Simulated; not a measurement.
# LaMgC2O6, PBE: a self-consistent calculation at fixed positions

Program: an electronic-structure code (development build), plane waves with its own PAW datasets. The cell is a known structure type with other elements put in, then strained and with its atoms displaced. It was generated, and needn't be a real material.

## Input

Lengths are in Å, energies in eV and positions fractional. Keys for the starting density, mixing and convergence are left out.

```yaml
crystal:
  lattice:
    - [2.447717, 4.232305, 0.006631]
    - [-2.4469, 4.231833, 0.011653]
    - [-0.00588, -2.809589, 5.456815]
  atoms:
    - { symbol: La, position: [0.002304, 0.98231, 0.989752] }
    - { symbol: Mg, position: [0.507611, 0.497387, 0.498688] }
    - { symbol: C, position: [0.244849, 0.260728, 0.733613] }
    - { symbol: C, position: [0.772017, 0.734492, 0.270359] }
    - { symbol: O, position: [0.498828, 0.949268, 0.716506] }
    - { symbol: O, position: [0.290855, 0.468469, 0.724329] }
    - { symbol: O, position: [0.988718, 0.272808, 0.745395] }
    - { symbol: O, position: [0.515543, 0.025666, 0.277084] }
    - { symbol: O, position: [0.699008, 0.518448, 0.271833] }
    - { symbol: O, position: [0.059891, 0.719853, 0.26253] }
kpoints:
  mp_grid: { grid: [5, 5, 4], shift: [0.0, 0.5, 0.5] }
magnetization:
  spin_polarized: false
scf:
  occupations: { method: fermi_dirac }
  lower_state_search: "off"
hamiltonian:
  pseudopotentials: { kind: paw }
  xc: pbe
basis:
  ecutwfc: 420
```

## Result

- Free energy: -12084.1674 eV per cell, -1208.4167 eV per atom (its zero depends on the PAW datasets)
- Energy extrapolated to zero smearing: -12084.1157 eV per cell
- Valence electrons: 65
- k-points at the start of the run: 50
- Spin: not polarised

Electrons near each atom are the smooth valence density's integral over a sphere (radii in Å: La 1.40, Mg 1.40, C 1.06, O 0.95). The spheres may overlap, only waves up to 11 Å⁻¹ are summed, and the values aren't ionic charges.

| Atom | Electrons |
|---|---|
| La 1 | 8.28 |
| Mg 2 | 9.44 |
| C 3 | 6.29 |
| C 4 | 5.48 |
| O 5 | 5.88 |
| O 6 | 6.19 |
| O 7 | 6.05 |
| O 8 | 5.92 |
| O 9 | 6.01 |
| O 10 | 5.87 |

Long-wave Fourier components of the smooth valence density, as its integral over the cell times exp(-iG·r), in electrons:

| h k l | d, Å | Re | Im |
|---|---|---|---|
| 0 0 1 | 5.463 | -6.02 | 0.31 |
| 0 1 0 | 4.106 | -4.10 | 0.93 |
| 1 0 0 | 4.103 | -4.75 | -0.85 |
| 1 1 -1 | 4.093 | -2.73 | 2.19 |
| 1 1 0 | 3.767 | 0.50 | 0.17 |
| 1 0 -1 | 3.763 | 2.31 | -1.16 |
| 0 1 -1 | 3.757 | -0.97 | -0.32 |
| 0 1 1 | 2.951 | 22.6 | 0.63 |
| 1 0 1 | 2.946 | 23.4 | 0.46 |
| 1 1 -2 | 2.937 | 20.3 | -0.80 |
| 0 0 2 | 2.731 | -17.5 | 0.57 |
| 1 1 1 | 2.597 | 0.42 | -1.12 |
| 1 0 -2 | 2.592 | 1.08 | 0.20 |
| 0 1 -2 | 2.587 | -0.29 | 0.01 |

This state isn't known to be the ground state.
